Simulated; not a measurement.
# Cr8Mo4, a composed functional: a self-consistent calculation at fixed positions

Program: an electronic-structure code (development build), plane waves with its own PAW datasets. The cell is disordered. It was generated, and needn't be a real material.

## Input

Lengths are in Å, energies in eV and positions fractional. Keys for the starting density, mixing and convergence are left out.

```yaml
crystal:
  lattice:
    - [6.525115, 0.068706, -0.189282]
    - [-0.862394, 6.282807, 1.048972]
    - [0.296644, -0.043889, 4.438318]
  atoms:
    - { symbol: Cr, position: [0.900006, 0.279127, 0.838016] }
    - { symbol: Cr, position: [0.615389, 0.691906, 0.285564] }
    - { symbol: Cr, position: [0.264909, 0.876469, 0.703323] }
    - { symbol: Cr, position: [0.254779, 0.205276, 0.91236] }
    - { symbol: Cr, position: [0.359036, 0.373362, 0.386436] }
    - { symbol: Cr, position: [0.929559, 0.884524, 0.006809] }
    - { symbol: Cr, position: [0.774016, 0.368072, 0.319105] }
    - { symbol: Cr, position: [0.109046, 0.570649, 0.112326] }
    - { symbol: Mo, position: [0.513599, 0.054254, 0.261741] }
    - { symbol: Mo, position: [0.933476, 0.663067, 0.585706] }
    - { symbol: Mo, position: [0.465742, 0.567719, 0.822106] }
    - { symbol: Mo, position: [0.034136, 0.109287, 0.407274] }
kpoints:
  mp_grid: { grid: [3, 3, 4], shift: [0.5, 0.5, 0.5] }
magnetization:
  spin_polarized: false
scf:
  occupations: { method: fermi_dirac }
  lower_state_search: "off"
hamiltonian:
  pseudopotentials: { kind: paw }
  xc:
    exchange: { pbe: { weight: 1.0, kappa: 1.212, mu: 0.2014 } }
    correlation: pbe
basis:
  ecutwfc: 420
```

## Result

- Free energy: -46776.9024 eV per cell, -3898.0752 eV per atom (its zero depends on the PAW datasets)
- Energy extrapolated to zero smearing: -46776.6416 eV per cell
- Valence electrons: 168
- k-points at the start of the run: 18
- Spin: not polarised

Electrons near each atom are the smooth valence density's integral over a sphere (radii in Å: Cr 1.40, Mo 1.40). The spheres may overlap, only waves up to 11 Å⁻¹ are summed, and the values aren't ionic charges.

| Atom | Electrons |
|---|---|
| Cr 1 | 13.71 |
| Cr 2 | 13.89 |
| Cr 3 | 13.76 |
| Cr 4 | 13.90 |
| Cr 5 | 13.91 |
| Cr 6 | 13.74 |
| Cr 7 | 13.87 |
| Cr 8 | 13.74 |
| Mo 9 | 12.66 |
| Mo 10 | 12.94 |
| Mo 11 | 12.81 |
| Mo 12 | 12.93 |

Long-wave Fourier components of the smooth valence density, as its integral over the cell times exp(-iG·r), in electrons:

| h k l | d, Å | Re | Im |
|---|---|---|---|
| 1 0 0 | 6.463 | 13.4 | -8.56 |
| 0 1 0 | 6.302 | -10.2 | -4.86 |
| 1 -1 0 | 4.853 | 12.5 | -5.76 |
| 0 0 1 | 4.395 | 2.73 | -11.7 |
| 1 1 0 | 4.234 | 1.13 | -9.36 |
| 0 1 1 | 3.890 | -3.06 | 6.23 |
| 1 0 1 | 3.735 | 25.2 | 5.90 |
| 1 0 -1 | 3.541 | -8.04 | -16.8 |
| 1 -1 -1 | 3.382 | -2.16 | 9.74 |
| 0 1 -1 | 3.374 | 8.49 | -4.68 |
| 1 1 1 | 3.285 | 9.39 | 23.9 |
| 2 0 0 | 3.232 | 10.4 | 17.3 |
| 0 2 0 | 3.151 | -8.63 | -3.38 |
| 1 -1 1 | 3.145 | 3.86 | 7.69 |

This state isn't known to be the ground state.
